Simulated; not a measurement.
# F6Ti2, r2SCAN: a self-consistent calculation at fixed positions

Program: an electronic-structure code (development build), plane waves with its own PAW datasets. The cell matches entry 1540115 of the Crystallography Open Database, at 0.998 times its volume per atom.

## Input

Lengths are in Å, energies in eV and positions fractional. Keys for the starting density, mixing and convergence are left out.

```yaml
crystal:
  lattice:
    - [2.71505923, 1.56753724, 4.54428905]
    - [-2.71505923, 1.56753724, 4.54428905]
    - [0.0, -3.13508446, 4.54428905]
  atoms:
    - { symbol: F, position: [0.8103, 0.6897, 0.25], spin: 0.0 }
    - { symbol: F, position: [0.25, 0.8103, 0.6897], spin: 0.0 }
    - { symbol: F, position: [0.6897, 0.25, 0.8103], spin: 0.0 }
    - { symbol: F, position: [0.1897, 0.3103, 0.75], spin: 0.0 }
    - { symbol: F, position: [0.75, 0.1897, 0.3103], spin: 0.0 }
    - { symbol: F, position: [0.3103, 0.75, 0.1897], spin: 0.0 }
    - { symbol: Ti, position: [0.0, 0.0, 0.0], spin: 1.0 }
    - { symbol: Ti, position: [0.5, 0.5, 0.5], spin: 1.0 }
kpoints:
  mp_grid: { grid: [4, 4, 4], shift: [0.0, 0.0, 0.0] }
magnetization:
  spin_polarized: true
scf:
  occupations: { method: cold, width: 0.0395 }
hamiltonian:
  pseudopotentials: { kind: paw }
  xc: r2scan
basis:
  ecutwfc: 500
```

## Result

- Free energy: -9879.0604 eV per cell, -1234.8825 eV per atom (its zero depends on the PAW datasets)
- Energy extrapolated to zero smearing: -9879.0604 eV per cell
- Valence electrons: 66
- k-points at the start of the run: 36 (the crystal's symmetry wasn't imposed)
- Spin: collinear
- Total spin moment of the cell: about 2.0 μB

Electrons near each atom are the smooth valence density's integral over a sphere (radii in Å: F 0.96, Ti 1.40). The spheres may overlap, only waves up to 11 Å⁻¹ are summed, and the values aren't ionic charges. The spin moments are the program's own, from other spheres that don't overlap.

| Atom | Electrons | Spin moment, μB |
|---|---|---|
| F 1 | 6.79 | 0.00 |
| F 2 | 6.79 | 0.01 |
| F 3 | 6.79 | 0.00 |
| F 4 | 6.79 | 0.00 |
| F 5 | 6.79 | 0.01 |
| F 6 | 6.79 | 0.00 |
| Ti 7 | 11.53 | 0.73 |
| Ti 8 | 11.53 | 0.73 |

Long-wave Fourier components of the smooth valence density, as its integral over the cell times exp(-iG·r), in electrons:

| h k l | d, Å | Re | Im |
|---|---|---|---|
| 0 0 1 | 4.446 | -0.04 | 0.00 |
| 0 1 0 | 4.446 | 0.04 | 0.00 |
| 0 1 1 | 3.871 | 27.2 | 0.00 |
| 1 0 1 | 3.871 | 27.2 | 0.00 |
| 1 1 0 | 3.871 | 27.2 | 0.00 |
| 1 1 2 | 2.760 | 4.48 | 0.00 |
| 1 2 1 | 2.760 | 4.48 | 0.00 |
| 2 1 1 | 2.760 | 4.46 | 0.00 |
| 0 1 -1 | 2.715 | 1.48 | 0.00 |
| 1 0 -1 | 2.715 | 1.42 | 0.00 |
| 1 -1 0 | 2.715 | 1.42 | 0.00 |
| 2 1 2 | 2.359 | -0.14 | 0.00 |
| 2 2 1 | 2.359 | 0.14 | 0.00 |
| 0 1 2 | 2.331 | 13.1 | 0.00 |

This state isn't known to be the ground state.
